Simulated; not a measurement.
# Si2Al2Sr3, a composed functional: a self-consistent calculation at fixed positions

Program: an electronic-structure code (development build), plane waves with its own PAW datasets. The cell is strained, with displaced atoms. It was generated, and needn't be a real material.

## Input

Lengths are in Å, energies in eV and positions fractional. Keys for the starting density, mixing and convergence are left out.

```yaml
crystal:
  lattice:
    - [0.078973, 0.071674, 4.890831]
    - [4.175973, -0.070534, 0.066615]
    - [1.883942, 9.819747, -2.271055]
  atoms:
    - { symbol: Si, position: [0.385794, 0.611433, 0.735717] }
    - { symbol: Si, position: [0.59218, 0.407395, 0.276035] }
    - { symbol: Al, position: [0.415835, 0.05863, 0.863481] }
    - { symbol: Al, position: [0.575337, 0.911071, 0.138179] }
    - { symbol: Sr, position: [0.976819, 0.547148, 0.007395] }
    - { symbol: Sr, position: [0.220842, 0.789827, 0.367543] }
    - { symbol: Sr, position: [0.831301, 0.197438, 0.629104] }
kpoints:
  mp_grid: { grid: [4, 5, 2], shift: [0.5, 0.5, 0.0] }
magnetization:
  spin_polarized: false
scf:
  occupations: { method: fermi_dirac }
  lower_state_search: "off"
hamiltonian:
  pseudopotentials: { kind: paw }
  xc: { exchange: { b88: 0.46, pbe: 0.54 }, correlation: pbesol }
basis:
  ecutwfc: 420
```

## Result

- Free energy: -13034.6540 eV per cell, -1862.0934 eV per atom (its zero depends on the PAW datasets)
- Energy extrapolated to zero smearing: -13034.6100 eV per cell
- Valence electrons: 44
- k-points at the start of the run: 20
- Spin: not polarised

Electrons near each atom are the smooth valence density's integral over a sphere (radii in Å: Si 1.40, Al 1.40, Sr 1.40). The spheres may overlap, only waves up to 11 Å⁻¹ are summed, and the values aren't ionic charges.

| Atom | Electrons |
|---|---|
| Si 1 | 3.26 |
| Si 2 | 3.31 |
| Al 3 | 2.15 |
| Al 4 | 2.16 |
| Sr 5 | 8.04 |
| Sr 6 | 8.08 |
| Sr 7 | 8.02 |

Long-wave Fourier components of the smooth valence density, as its integral over the cell times exp(-iG·r), in electrons:

| h k l | d, Å | Re | Im |
|---|---|---|---|
| 0 0 1 | 9.883 | -0.75 | -0.55 |
| 0 0 2 | 4.942 | 0.32 | -0.29 |
| 1 0 0 | 4.778 | 4.62 | -0.13 |
| 1 0 -1 | 4.712 | 7.55 | -0.14 |
| 0 1 0 | 4.111 | -3.58 | 2.44 |
| 0 1 1 | 4.055 | 0.78 | 2.80 |
| 1 0 1 | 3.982 | -2.56 | 2.45 |
| 1 0 -2 | 3.871 | -2.65 | 4.04 |
| 0 1 -1 | 3.581 | -12.3 | 1.06 |
| 0 1 2 | 3.472 | -11.9 | 1.02 |
| 0 0 3 | 3.295 | 13.1 | -0.57 |
| 1 1 0 | 3.226 | 6.41 | -0.66 |
| 1 -1 -1 | 3.123 | 6.07 | -3.74 |
| 1 0 2 | 3.119 | 15.8 | -0.99 |

This state isn't known to be the ground state.
